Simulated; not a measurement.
# Li2SbAu, PBE with spin-orbit coupling: a self-consistent calculation at fixed positions

Program: an electronic-structure code (development build), plane waves with its own PAW datasets. The cell is a known structure type with other elements put in, at an estimated volume, with no exact symmetry. It was generated, and needn't be a real material.

## Input

Lengths are in Å, energies in eV and positions fractional. Keys for the starting density, mixing and convergence are left out.

```yaml
crystal:
  lattice:
    - [-0.06468986, 3.35506943, 3.36727257]
    - [3.30450708, 0.00348647, 3.29909725]
    - [3.37658664, 3.35897367, -0.0685941]
  atoms:
    - { symbol: Li, position: [0.21686, 0.265191, 0.248258] }
    - { symbol: Li, position: [0.493367, 0.454689, 0.499708] }
    - { symbol: Sb, position: [0.055454, 0.985755, 0.954653] }
    - { symbol: Au, position: [0.746378, 0.737873, 0.731995] }
kpoints:
  mp_grid: { grid: [5, 5, 5], shift: [0.5, 0.0, 0.0] }
magnetization:
  noncollinear: true
  spin_orbit: true
scf:
  occupations: { method: fermi_dirac }
hamiltonian:
  pseudopotentials: { kind: paw_fr }
  xc: pbe
basis:
  ecutwfc: 420
```

## Result

- Free energy: -20085.1049 eV per cell, -5021.2762 eV per atom (its zero depends on the PAW datasets)
- Energy extrapolated to zero smearing: -20085.0989 eV per cell
- Valence electrons: 40
- k-points at the start of the run: 63
- Spin: spinor wavefunctions, with every site's spin moment under 0.01 μB

Electrons near each atom are the smooth valence density's integral over a sphere (radii in Å: Li 1.40, Sb 1.40, Au 1.40). The spheres may overlap, only waves up to 11 Å⁻¹ are summed, and the values aren't ionic charges.

| Atom | Electrons |
|---|---|
| Li 1 | 2.64 |
| Li 2 | 2.59 |
| Sb 3 | 13.14 |
| Au 4 | 17.82 |

Long-wave Fourier components of the smooth valence density, as the integral over the cell of the density times exp(-iG·r), in electrons:

| h k l | d, Å | Re | Im |
|---|---|---|---|
| 0 0 1 | 3.941 | 6.63 | 15.1 |
| 1 0 0 | 3.935 | 8.15 | 8.38 |
| 1 1 1 | 3.836 | 11.3 | -12.0 |
| 0 1 0 | 3.830 | 7.29 | 12.2 |
| 0 1 1 | 3.371 | -3.65 | 1.88 |
| 1 1 0 | 3.365 | -3.49 | -3.36 |
| 1 0 1 | 3.355 | -2.97 | -2.73 |
| 1 0 -1 | 2.431 | 18.4 | -4.70 |
| 1 1 2 | 2.381 | 18.4 | 5.79 |
| 0 1 -1 | 2.376 | 19.1 | -1.40 |
| 2 1 1 | 2.376 | 18.6 | 1.02 |
| 1 -1 0 | 2.375 | 18.6 | -3.36 |
| 1 2 1 | 2.335 | 18.2 | 4.29 |
| 0 1 2 | 2.056 | 5.58 | -2.22 |

This state isn't known to be the ground state.
